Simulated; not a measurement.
# Mo4Li4Se8, PBE: a self-consistent calculation at fixed positions

Program: an electronic-structure code (development build), plane waves with its own PAW datasets. The cell is a known structure type with other elements put in, then strained and with its atoms displaced. It was generated, and needn't be a real material.

## Input

Lengths are in Å, energies in eV and positions fractional. Keys for the starting density, mixing and convergence are left out.

```yaml
crystal:
  lattice:
    - [3.910583, 5.84543, 0.016837]
    - [-3.394933, 5.8943, -0.003666]
    - [0.123168, 0.255596, 6.564551]
  atoms:
    - { symbol: Mo, position: [0.514881, 0.220156, 0.490901] }
    - { symbol: Mo, position: [0.505082, 0.766647, 0.474651] }
    - { symbol: Li, position: [0.964395, 0.745251, 0.999186] }
    - { symbol: Li, position: [0.964331, 0.273249, 0.003821] }
    - { symbol: Mo, position: [0.93998, 0.792069, 0.508536] }
    - { symbol: Mo, position: [0.007352, 0.179331, 0.525483] }
    - { symbol: Se, position: [0.068744, 0.41778, 0.747711] }
    - { symbol: Se, position: [0.893683, 0.584765, 0.255206] }
    - { symbol: Se, position: [0.632926, 0.899198, 0.78813] }
    - { symbol: Se, position: [0.344837, 0.110057, 0.208746] }
    - { symbol: Se, position: [0.135551, 0.856779, 0.750622] }
    - { symbol: Se, position: [0.872161, 0.118085, 0.23322] }
    - { symbol: Se, position: [0.700583, 0.370762, 0.768963] }
    - { symbol: Se, position: [0.259115, 0.646885, 0.216978] }
    - { symbol: Li, position: [0.566055, 0.156461, 0.042929] }
    - { symbol: Li, position: [0.437244, 0.832497, 0.968524] }
kpoints:
  mp_grid: { grid: [3, 3, 3], shift: [0.5, 0.5, 0.0] }
magnetization:
  spin_polarized: false
scf:
  occupations: { method: fermi_dirac }
  lower_state_search: "off"
hamiltonian:
  pseudopotentials: { kind: paw }
  xc: pbe
basis:
  ecutwfc: 420
```

## Result

- Free energy: -64397.5484 eV per cell, -4024.8468 eV per atom (its zero depends on the PAW datasets)
- Energy extrapolated to zero smearing: -64397.4390 eV per cell
- Valence electrons: 196
- k-points at the start of the run: 14
- Spin: not polarised

Electrons near each atom are the smooth valence density's integral over a sphere (radii in Å: Mo 1.40, Li 1.40, Se 1.40). The spheres may overlap, only waves up to 11 Å⁻¹ are summed, and the values aren't ionic charges.

| Atom | Electrons |
|---|---|
| Mo 1 | 12.30 |
| Mo 2 | 12.29 |
| Li 3 | 3.51 |
| Li 4 | 3.72 |
| Mo 5 | 12.83 |
| Mo 6 | 12.88 |
| Se 7 | 15.25 |
| Se 8 | 15.30 |
| Se 9 | 15.29 |
| Se 10 | 15.24 |
| Se 11 | 15.39 |
| Se 12 | 15.40 |
| Se 13 | 15.14 |
| Se 14 | 15.03 |
| Li 15 | 3.59 |
| Li 16 | 3.58 |

Long-wave Fourier components of the smooth valence density, as its integral over the cell times exp(-iG·r), in electrons:

| h k l | d, Å | Re | Im |
|---|---|---|---|
| 0 0 1 | 6.564 | -25.2 | 0.08 |
| 1 0 0 | 6.301 | 20.5 | 7.08 |
| 0 1 0 | 6.099 | 12.7 | 3.13 |
| 1 1 0 | 5.867 | -3.54 | -0.10 |
| 1 0 1 | 4.636 | -15.3 | -3.57 |
| 0 1 1 | 4.478 | -5.16 | -2.80 |
| 1 1 1 | 4.464 | 5.06 | 1.22 |
| 1 0 -1 | 4.461 | 8.79 | -5.70 |
| 0 1 -1 | 4.458 | -3.61 | 0.85 |
| 1 1 -1 | 4.290 | -9.15 | -2.12 |
| 1 -1 0 | 3.650 | -25.8 | -2.88 |
| 2 1 0 | 3.501 | 13.1 | -2.21 |
| 1 2 0 | 3.396 | -5.55 | -1.46 |
| 0 0 2 | 3.282 | -47.9 | -4.57 |

This state isn't known to be the ground state.
